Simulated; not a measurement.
# Cu4Ge2, PBEsol: a self-consistent calculation at fixed positions

Program: an electronic-structure code (development build), plane waves with its own PAW datasets. The cell is a known structure type with other elements put in, at an estimated volume. It was generated, and needn't be a real material.

## Input

Lengths are in Å, energies in eV and positions fractional. Keys for the starting density, mixing and convergence are left out.

```yaml
crystal:
  lattice:
    - [3.70327, 0.0, 0.0]
    - [0.0, 3.70327, 0.0]
    - [0.0, 0.0, 5.650456]
  atoms:
    - { symbol: Cu, position: [0.0, 0.0, 0.0] }
    - { symbol: Cu, position: [0.5, 0.5, 0.0] }
    - { symbol: Cu, position: [0.0, 0.5, 0.27] }
    - { symbol: Cu, position: [0.5, 0.0, 0.73] }
    - { symbol: Ge, position: [0.0, 0.5, 0.7] }
    - { symbol: Ge, position: [0.5, 0.0, 0.3] }
kpoints:
  mp_grid: { grid: [5, 5, 3], shift: [0.5, 0.5, 0.0] }
magnetization:
  spin_polarized: false
scf:
  occupations: { method: fermi_dirac }
  lower_state_search: "off"
hamiltonian:
  pseudopotentials: { kind: paw }
  xc: pbesol
basis:
  ecutwfc: 420
```

## Result

- Free energy: -34861.7038 eV per cell, -5810.2840 eV per atom (its zero depends on the PAW datasets)
- Energy extrapolated to zero smearing: -34861.6624 eV per cell
- Valence electrons: 104
- k-points at the start of the run: 12
- Spin: not polarised

Electrons near each atom are the smooth valence density's integral over a sphere (radii in Å: Cu 1.40, Ge 1.40). The spheres may overlap, only waves up to 11 Å⁻¹ are summed, and the values aren't ionic charges.

| Atom | Electrons |
|---|---|
| Cu 1 | 19.17 |
| Cu 2 | 19.17 |
| Cu 3 | 18.99 |
| Cu 4 | 18.99 |
| Ge 5 | 13.17 |
| Ge 6 | 13.17 |

Long-wave Fourier components of the smooth valence density, as its integral over the cell times exp(-iG·r), in electrons:

| h k l | d, Å | Re | Im |
|---|---|---|---|
| 0 0 1 | 5.651 | 22.9 | 0.00 |
| 0 1 1 | 3.097 | 0.00 | 10.6 |
| 0 1 -1 | 3.097 | 0.00 | -10.6 |
| 1 0 1 | 3.097 | 0.00 | -10.6 |
| 1 0 -1 | 3.097 | 0.00 | 10.6 |
| 0 0 2 | 2.825 | -14.1 | 0.00 |
| 1 1 0 | 2.619 | -17.7 | 0.00 |
| 1 -1 0 | 2.619 | -17.7 | 0.00 |
| 1 1 1 | 2.376 | 34.0 | 0.00 |
| 1 1 -1 | 2.376 | 34.0 | 0.00 |
| 1 -1 1 | 2.376 | 34.0 | 0.00 |
| 1 -1 -1 | 2.376 | 34.0 | 0.00 |
| 0 1 2 | 2.246 | 0.00 | 3.24 |
| 0 1 -2 | 2.246 | 0.00 | -3.24 |

This state isn't known to be the ground state.
